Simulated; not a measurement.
# Hg2Ti4, a composed functional: a self-consistent calculation at fixed positions

Program: an electronic-structure code (development build), plane waves with its own PAW datasets. The cell is a known structure type with other elements put in, at an estimated volume. It was generated, and needn't be a real material.

## Input

Lengths are in Å, energies in eV and positions fractional. Keys for the starting density, mixing and convergence are left out.

```yaml
crystal:
  lattice:
    - [3.468248, 0.0, 0.0]
    - [0.0, 3.468248, 0.0]
    - [0.0, 0.0, 9.843784]
  atoms:
    - { symbol: Hg, position: [0.25, 0.75, 0.25] }
    - { symbol: Hg, position: [0.75, 0.25, 0.75] }
    - { symbol: Ti, position: [0.25, 0.25, 0.3904] }
    - { symbol: Ti, position: [0.25, 0.25, 0.8904] }
    - { symbol: Ti, position: [0.75, 0.75, 0.6096] }
    - { symbol: Ti, position: [0.75, 0.75, 0.1096] }
kpoints:
  mp_grid: { grid: [3, 3, 1], shift: [0, 0, 0] }
magnetization:
  spin_polarized: false
scf:
  occupations: { method: fermi_dirac, width: 0.0467 }
hamiltonian:
  pseudopotentials: { kind: paw }
  xc:
    exchange: pbe
    correlation: pbe
    exx: { coeff: 0.351, omega: 0.254 }
basis:
  ecutwfc: 420
```

## Result

The hybrid ran on the mesh above. Its free energy and density were then corrected to a 5×5×2 mesh, by adding the change that a PBE run showed between the two meshes.

- Free energy: -37616.8909 eV per cell, -6269.4818 eV per atom (its zero depends on the PAW datasets)
- Valence electrons: 88
- k-points at the start of the run: 3
- Spin: not polarised

Electrons near each atom are the smooth valence density's integral over a sphere (radii in Å: Hg 1.40, Ti 1.40). The spheres may overlap, only waves up to 11 Å⁻¹ are summed, and the values aren't ionic charges.

| Atom | Electrons |
|---|---|
| Hg 1 | 19.62 |
| Hg 2 | 19.62 |
| Ti 3 | 11.26 |
| Ti 4 | 11.26 |
| Ti 5 | 11.26 |
| Ti 6 | 11.26 |

Long-wave Fourier components of the smooth valence density, as its integral over the cell times exp(-iG·r), in electrons:

| h k l | d, Å | Re | Im |
|---|---|---|---|
| 0 0 2 | 4.922 | -25.5 | 0.00 |
| 0 1 1 | 3.271 | 26.7 | 0.00 |
| 0 1 -1 | 3.271 | -26.7 | 0.00 |
| 1 0 1 | 3.271 | -26.7 | 0.00 |
| 1 0 -1 | 3.271 | 26.7 | 0.00 |
| 0 1 2 | 2.835 | 26.9 | 0.00 |
| 0 1 -2 | 2.835 | -26.9 | 0.00 |
| 1 0 2 | 2.835 | 26.9 | 0.00 |
| 1 0 -2 | 2.835 | -26.9 | 0.00 |
| 0 0 4 | 2.461 | -1.67 | 0.00 |
| 1 1 0 | 2.452 | -3.52 | 0.00 |
| 1 -1 0 | 2.452 | 3.52 | 0.00 |
| 0 1 3 | 2.384 | -19.6 | 0.00 |
| 0 1 -3 | 2.384 | 19.6 | 0.00 |

This state isn't known to be the ground state.
